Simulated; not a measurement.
# O8P2Tl4, a composed functional: a self-consistent calculation at fixed positions

Program: an electronic-structure code (development build), plane waves with its own PAW datasets. The cell is a known structure type with other elements put in, at an estimated volume. It was generated, and needn't be a real material.

## Input

Lengths are in Å, energies in eV and positions fractional. Keys for the starting density, mixing and convergence are left out.

```yaml
crystal:
  lattice:
    - [0.0, 5.937383, 0.0]
    - [6.024912, -2.968691, 0.0]
    - [3.21848, 0.0, -6.610578]
  atoms:
    - { symbol: O, position: [0.336, 0.672, 0.623] }
    - { symbol: O, position: [0.664, 0.328, 0.377] }
    - { symbol: P, position: [0.1755, 0.351, 0.7725] }
    - { symbol: P, position: [0.8245, 0.649, 0.2275] }
    - { symbol: O, position: [0.084, 0.168, 0.649] }
    - { symbol: O, position: [0.916, 0.832, 0.351] }
    - { symbol: O, position: [0.38, 0.282, 0.926] }
    - { symbol: O, position: [0.098, 0.718, 0.074] }
    - { symbol: O, position: [0.62, 0.718, 0.074] }
    - { symbol: O, position: [0.902, 0.282, 0.926] }
    - { symbol: Tl, position: [0.846, 0.692, 0.741] }
    - { symbol: Tl, position: [0.154, 0.308, 0.259] }
    - { symbol: Tl, position: [0.51, 0.02, 0.765] }
    - { symbol: Tl, position: [0.49, 0.98, 0.235] }
kpoints:
  mp_grid: { grid: [4, 4, 3], shift: [0.0, 0.0, 0.0] }
magnetization:
  spin_polarized: false
scf:
  occupations: { method: fermi_dirac }
  lower_state_search: "off"
hamiltonian:
  pseudopotentials: { kind: paw }
  xc: { exchange: r2scan, correlation: pbe }
basis:
  ecutwfc: 500
```

## Result

- Free energy: -51890.4707 eV per cell, -3706.4622 eV per atom (its zero depends on the PAW datasets)
- Energy extrapolated to zero smearing: -51890.3742 eV per cell
- Valence electrons: 110
- k-points at the start of the run: 17
- Spin: not polarised

Electrons near each atom are the smooth valence density's integral over a sphere (radii in Å: O 0.95, P 1.39, Tl 1.40). The spheres may overlap, only waves up to 11 Å⁻¹ are summed, and the values aren't ionic charges.

| Atom | Electrons |
|---|---|
| O 1 | 5.62 |
| O 2 | 5.62 |
| P 3 | 6.39 |
| P 4 | 6.39 |
| O 5 | 5.67 |
| O 6 | 5.67 |
| O 7 | 5.65 |
| O 8 | 5.65 |
| O 9 | 5.65 |
| O 10 | 5.65 |
| Tl 11 | 11.04 |
| Tl 12 | 11.04 |
| Tl 13 | 11.08 |
| Tl 14 | 11.08 |

Long-wave Fourier components of the smooth valence density, as its integral over the cell times exp(-iG·r), in electrons:

| h k l | d, Å | Re | Im |
|---|---|---|---|
| 0 0 1 | 6.611 | 7.43 | 0.00 |
| 0 1 1 | 5.546 | -2.38 | 0.00 |
| 0 1 0 | 5.417 | 5.03 | 0.00 |
| 1 0 0 | 5.207 | -1.03 | 0.00 |
| 1 -1 0 | 5.207 | -1.03 | 0.00 |
| 1 0 1 | 4.586 | -3.27 | 0.00 |
| 1 -1 -1 | 4.586 | -3.27 | 0.00 |
| 1 0 -1 | 3.727 | -2.06 | 0.00 |
| 1 -1 1 | 3.727 | -2.06 | 0.00 |
| 0 1 2 | 3.610 | 7.38 | 0.00 |
| 0 1 -1 | 3.505 | -1.23 | 0.00 |
| 1 -2 -1 | 3.310 | -7.61 | 0.00 |
| 1 1 1 | 3.310 | -7.61 | 0.00 |
| 0 0 2 | 3.305 | -24.7 | 0.00 |

This state isn't known to be the ground state.
